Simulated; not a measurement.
# O6Au4, r2SCAN: a self-consistent calculation at fixed positions

Program: an electronic-structure code (development build), plane waves with its own PAW datasets. The cell is strained, with displaced atoms. It was generated, and needn't be a real material.

## Input

Lengths are in Å, energies in eV and positions fractional. Keys for the starting density, mixing and convergence are left out.

```yaml
crystal:
  lattice:
    - [-0.033641, -0.005407, 3.923661]
    - [0.060295, -5.425576, 1.969241]
    - [6.734593, -0.091324, -2.018047]
  atoms:
    - { symbol: O, position: [0.802695, 0.01387, 0.987623] }
    - { symbol: O, position: [0.551225, 0.501326, 0.49134] }
    - { symbol: O, position: [0.951734, 0.518996, 0.17955] }
    - { symbol: O, position: [0.268595, 0.474606, 0.826384] }
    - { symbol: O, position: [0.467782, 0.033219, 0.329971] }
    - { symbol: O, position: [0.218956, 0.94332, 0.657842] }
    - { symbol: Au, position: [0.577877, 0.749213, 0.930528] }
    - { symbol: Au, position: [0.399696, 0.289308, 0.087229] }
    - { symbol: Au, position: [0.444032, 0.239578, 0.605996] }
    - { symbol: Au, position: [0.095948, 0.771653, 0.40744] }
kpoints:
  mp_grid: { grid: [5, 4, 3], shift: [0.5, 0.5, 0.5] }
magnetization:
  spin_polarized: false
scf:
  occupations: { method: fermi_dirac }
  lower_state_search: "off"
hamiltonian:
  pseudopotentials: { kind: paw }
  xc: r2scan
basis:
  ecutwfc: 500
```

## Result

- Free energy: -56049.2324 eV per cell, -5604.9232 eV per atom (its zero depends on the PAW datasets)
- Energy extrapolated to zero smearing: -56049.2303 eV per cell
- Valence electrons: 112
- k-points at the start of the run: 30
- Spin: not polarised

Electrons near each atom are the smooth valence density's integral over a sphere (radii in Å: O 0.95, Au 1.40). The spheres may overlap, only waves up to 11 Å⁻¹ are summed, and the values aren't ionic charges.

| Atom | Electrons |
|---|---|
| O 1 | 5.56 |
| O 2 | 5.63 |
| O 3 | 5.57 |
| O 4 | 5.56 |
| O 5 | 5.47 |
| O 6 | 5.58 |
| Au 7 | 17.83 |
| Au 8 | 17.88 |
| Au 9 | 17.79 |
| Au 10 | 18.02 |

Long-wave Fourier components of the smooth valence density, as the integral over the cell of the density times exp(-iG·r), in electrons:

| h k l | d, Å | Re | Im |
|---|---|---|---|
| 0 0 1 | 6.715 | 1.53 | -0.68 |
| 0 1 0 | 5.421 | -1.12 | 0.47 |
| 0 1 1 | 4.278 | -2.50 | 1.18 |
| 0 1 -1 | 4.161 | -6.87 | -2.26 |
| 1 0 -1 | 3.578 | -9.68 | 25.5 |
| 1 1 -1 | 3.567 | -23.8 | -9.79 |
| 1 1 0 | 3.555 | -8.20 | 24.8 |
| 1 0 0 | 3.531 | -26.2 | -16.3 |
| 0 0 2 | 3.357 | 21.1 | -1.16 |
| 0 1 2 | 2.891 | -35.5 | 6.53 |
| 1 0 -2 | 2.882 | -5.10 | -5.15 |
| 1 1 -2 | 2.858 | -4.81 | -3.03 |
| 1 1 1 | 2.840 | -8.28 | -4.01 |
| 0 1 -2 | 2.819 | 36.1 | 0.67 |

This state isn't known to be the ground state.
